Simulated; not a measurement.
# O, PBE: a self-consistent calculation at fixed positions

Program: an electronic-structure code (development build), plane waves with its own PAW datasets. The system is an isolated atom, molecule or cluster in a periodic box.

## Input

Lengths are in Å, energies in eV and positions fractional. Keys for the starting density, mixing and convergence are left out.

```yaml
crystal:
  lattice:
    - [5.885856, 0.0, 0.0]
    - [0.0, 7.217764, 0.0]
    - [0.0, 0.0, 8.058206]
  atoms:
    - { symbol: O, position: [0.484299, 0.873879, 0.967002] }
kpoints:
  mp_grid: { grid: [1, 1, 1], shift: [0.0, 0.0, 0.0] }
magnetization:
  spin_polarized: false
scf:
  occupations: { method: fermi_dirac }
  lower_state_search: "off"
hamiltonian:
  pseudopotentials: { kind: paw }
  xc: pbe
basis:
  ecutwfc: 420
```

## Result

- Free energy: -560.3336 eV per cell, -560.3336 eV per atom (its zero depends on the PAW datasets)
- Energy extrapolated to zero smearing: -560.1426 eV per cell
- Valence electrons: 6
- k-points at the start of the run: 1
- Spin: not polarised

Electrons near each atom are the smooth valence density's integral over a sphere (radii in Å: O 0.95). The spheres may overlap, only waves up to 11 Å⁻¹ are summed, and the values aren't ionic charges.

| Atom | Electrons |
|---|---|
| O 1 | 5.00 |

Long-wave Fourier components of the smooth valence density, as its integral over the cell times exp(-iG·r), in electrons:

| h k l | d, Å | Re | Im |
|---|---|---|---|
| 0 0 1 | 8.058 | 5.56 | 1.17 |
| 0 1 0 | 7.218 | 3.93 | 3.99 |
| 1 0 0 | 5.886 | -5.40 | -0.53 |
| 0 1 1 | 5.376 | 2.88 | 4.48 |
| 0 1 -1 | 5.376 | 4.43 | 2.94 |
| 1 0 1 | 4.753 | -4.91 | -1.55 |
| 1 0 -1 | 4.753 | -5.12 | 0.56 |
| 1 1 0 | 4.561 | -3.20 | -3.95 |
| 1 -1 0 | 4.561 | -3.91 | 3.25 |
| 0 0 2 | 4.029 | 4.45 | 1.96 |
| 1 1 1 | 3.970 | -2.20 | -4.31 |
| 1 1 -1 | 3.970 | -3.75 | -3.06 |
| 1 -1 1 | 3.970 | -4.28 | 2.26 |
| 1 -1 -1 | 3.970 | -3.00 | 3.79 |

This state isn't known to be the ground state.
